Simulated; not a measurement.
# Ag4As6I2, BLYP: a self-consistent calculation at fixed positions

Program: an electronic-structure code (development build), plane waves with its own PAW datasets. The cell is a known structure type with other elements put in, at an estimated volume. It was generated, and needn't be a real material.

## Input

Lengths are in Å, energies in eV and positions fractional. Keys for the starting density, mixing and convergence are left out.

```yaml
crystal:
  lattice:
    - [4.17649, 4.749792, 0.0]
    - [4.17649, -4.749792, 0.0]
    - [1.455138, 0.0, -7.738112]
  atoms:
    - { symbol: Ag, position: [0.3895, 0.1007, 0.71] }
    - { symbol: Ag, position: [0.8993, 0.6105, 0.79] }
    - { symbol: Ag, position: [0.6105, 0.8993, 0.29] }
    - { symbol: Ag, position: [0.1007, 0.3895, 0.21] }
    - { symbol: As, position: [0.1715, 0.0771, 0.0307] }
    - { symbol: As, position: [0.9229, 0.8285, 0.4693] }
    - { symbol: As, position: [0.8285, 0.9229, 0.9693] }
    - { symbol: As, position: [0.0771, 0.1715, 0.5307] }
    - { symbol: As, position: [0.7905, 0.2095, 0.75] }
    - { symbol: As, position: [0.2095, 0.7905, 0.25] }
    - { symbol: I, position: [0.3736, 0.6264, 0.75] }
    - { symbol: I, position: [0.6264, 0.3736, 0.25] }
kpoints:
  mp_grid: { grid: [3, 3, 3], shift: [0.0, 0.0, 0.5] }
magnetization:
  spin_polarized: false
scf:
  occupations: { method: fermi_dirac }
  lower_state_search: "off"
hamiltonian:
  pseudopotentials: { kind: paw }
  xc: blyp
basis:
  ecutwfc: 420
```

## Result

- Free energy: -74683.8094 eV per cell, -6223.6508 eV per atom (its zero depends on the PAW datasets)
- Energy extrapolated to zero smearing: -74683.6690 eV per cell
- Valence electrons: 200
- k-points at the start of the run: 10
- Spin: not polarised

Electrons near each atom are the smooth valence density's integral over a sphere (radii in Å: Ag 1.40, As 1.40, I 1.40). The spheres may overlap, only waves up to 11 Å⁻¹ are summed, and the values aren't ionic charges.

| Atom | Electrons |
|---|---|
| Ag 1 | 18.03 |
| Ag 2 | 18.03 |
| Ag 3 | 18.03 |
| Ag 4 | 18.03 |
| As 5 | 14.11 |
| As 6 | 14.11 |
| As 7 | 14.11 |
| As 8 | 14.11 |
| As 9 | 14.15 |
| As 10 | 14.15 |
| I 11 | 15.07 |
| I 12 | 15.07 |

Long-wave Fourier components of the smooth valence density, as its integral over the cell times exp(-iG·r), in electrons:

| h k l | d, Å | Re | Im |
|---|---|---|---|
| 0 1 0 | 6.211 | 23.6 | 0.00 |
| 1 0 0 | 6.211 | 23.6 | 0.00 |
| 0 1 1 | 5.213 | 2.95 | 0.00 |
| 1 0 1 | 5.213 | -2.95 | 0.00 |
| 1 -1 0 | 4.750 | 3.80 | 0.00 |
| 0 1 -1 | 4.544 | -7.72 | 0.00 |
| 1 0 -1 | 4.544 | 7.72 | 0.00 |
| 1 1 0 | 4.104 | -10.6 | 0.00 |
| 1 -1 1 | 4.048 | 14.8 | 0.00 |
| 1 -1 -1 | 4.048 | -14.8 | 0.00 |
| 0 0 2 | 3.869 | -56.1 | 0.00 |
| 0 1 2 | 3.512 | 9.53 | 0.00 |
| 1 0 2 | 3.512 | 9.53 | 0.00 |
| 1 1 2 | 3.118 | -12.7 | 0.00 |

This state isn't known to be the ground state.
